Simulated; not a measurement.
# C4N8Hg4, r2SCAN: a self-consistent calculation at fixed positions

Program: an electronic-structure code (development build), plane waves with its own PAW datasets. The cell matches entry 4344236 of the Crystallography Open Database, at 0.979 times its volume per atom.

## Input

Lengths are in Å, energies in eV and positions fractional. Keys for the starting density, mixing and convergence are left out.

```yaml
crystal:
  lattice:
    - [6.804529, 0.0, 0.0]
    - [0.0, 6.931243, 0.0]
    - [-2.172889, 0.0, 5.066787]
  atoms:
    - { symbol: C, position: [0.2313, 0.1197, 0.4342] }
    - { symbol: C, position: [0.2687, 0.6197, 0.5658] }
    - { symbol: C, position: [0.7687, 0.8803, 0.5658] }
    - { symbol: C, position: [0.7313, 0.3803, 0.4342] }
    - { symbol: "N", position: [0.218, 0.1267, 0.1846] }
    - { symbol: "N", position: [0.282, 0.6267, 0.8154] }
    - { symbol: "N", position: [0.782, 0.8733, 0.8154] }
    - { symbol: "N", position: [0.718, 0.3733, 0.1846] }
    - { symbol: "N", position: [0.2996, 0.122, 0.6536] }
    - { symbol: "N", position: [0.2004, 0.622, 0.3464] }
    - { symbol: "N", position: [0.7004, 0.878, 0.3464] }
    - { symbol: "N", position: [0.7996, 0.378, 0.6536] }
    - { symbol: Hg, position: [0.7578, 0.1338, 0.9949] }
    - { symbol: Hg, position: [0.7422, 0.6338, 0.0051] }
    - { symbol: Hg, position: [0.2422, 0.8662, 0.0051] }
    - { symbol: Hg, position: [0.2578, 0.3662, 0.9949] }
kpoints:
  mp_grid: { grid: [3, 3, 4], shift: [0.0, 0.0, 0.0] }
magnetization:
  spin_polarized: false
scf:
  occupations: { method: fermi_dirac, width: 0.0952 }
  lower_state_search: "off"
hamiltonian:
  pseudopotentials: { kind: paw }
  xc: r2scan
basis:
  ecutwfc: 500
```

## Result

- Free energy: -59386.5967 eV per cell, -3711.6623 eV per atom (its zero depends on the PAW datasets)
- Energy extrapolated to zero smearing: -59386.5967 eV per cell
- Valence electrons: 136
- k-points at the start of the run: 14
- Spin: not polarised

Electrons near each atom are the smooth valence density's integral over a sphere (radii in Å: C 1.06, N 1.02, Hg 1.40). The spheres may overlap, only waves up to 11 Å⁻¹ are summed, and the values aren't ionic charges.

| Atom | Electrons |
|---|---|
| C 1 | 5.32 |
| C 2 | 5.32 |
| C 3 | 5.32 |
| C 4 | 5.32 |
| N 5 | 5.25 |
| N 6 | 5.25 |
| N 7 | 5.25 |
| N 8 | 5.25 |
| N 9 | 5.49 |
| N 10 | 5.49 |
| N 11 | 5.49 |
| N 12 | 5.49 |
| Hg 13 | 18.67 |
| Hg 14 | 18.67 |
| Hg 15 | 18.67 |
| Hg 16 | 18.67 |

Long-wave Fourier components of the smooth valence density, as its integral over the cell times exp(-iG·r), in electrons:

| h k l | d, Å | Re | Im |
|---|---|---|---|
| 0 0 1 | 5.067 | 51.9 | 0.00 |
| 1 1 0 | 4.643 | 1.65 | 0.00 |
| 1 -1 0 | 4.643 | 1.65 | 0.00 |
| 0 1 1 | 4.090 | -2.88 | 0.00 |
| 0 1 -1 | 4.090 | 2.88 | 0.00 |
| 1 1 -1 | 4.067 | 9.58 | 0.00 |
| 1 -1 -1 | 4.067 | 9.58 | 0.00 |
| 0 2 0 | 3.466 | -5.16 | 0.00 |
| 2 0 -1 | 3.306 | -30.2 | 0.00 |
| 2 0 0 | 3.127 | -84.3 | 0.00 |
| 1 2 0 | 3.031 | 14.6 | 0.00 |
| 1 -2 0 | 3.031 | -14.6 | 0.00 |
| 1 1 1 | 3.012 | -0.64 | 0.00 |
| 1 -1 1 | 3.012 | -0.64 | 0.00 |

This state isn't known to be the ground state.
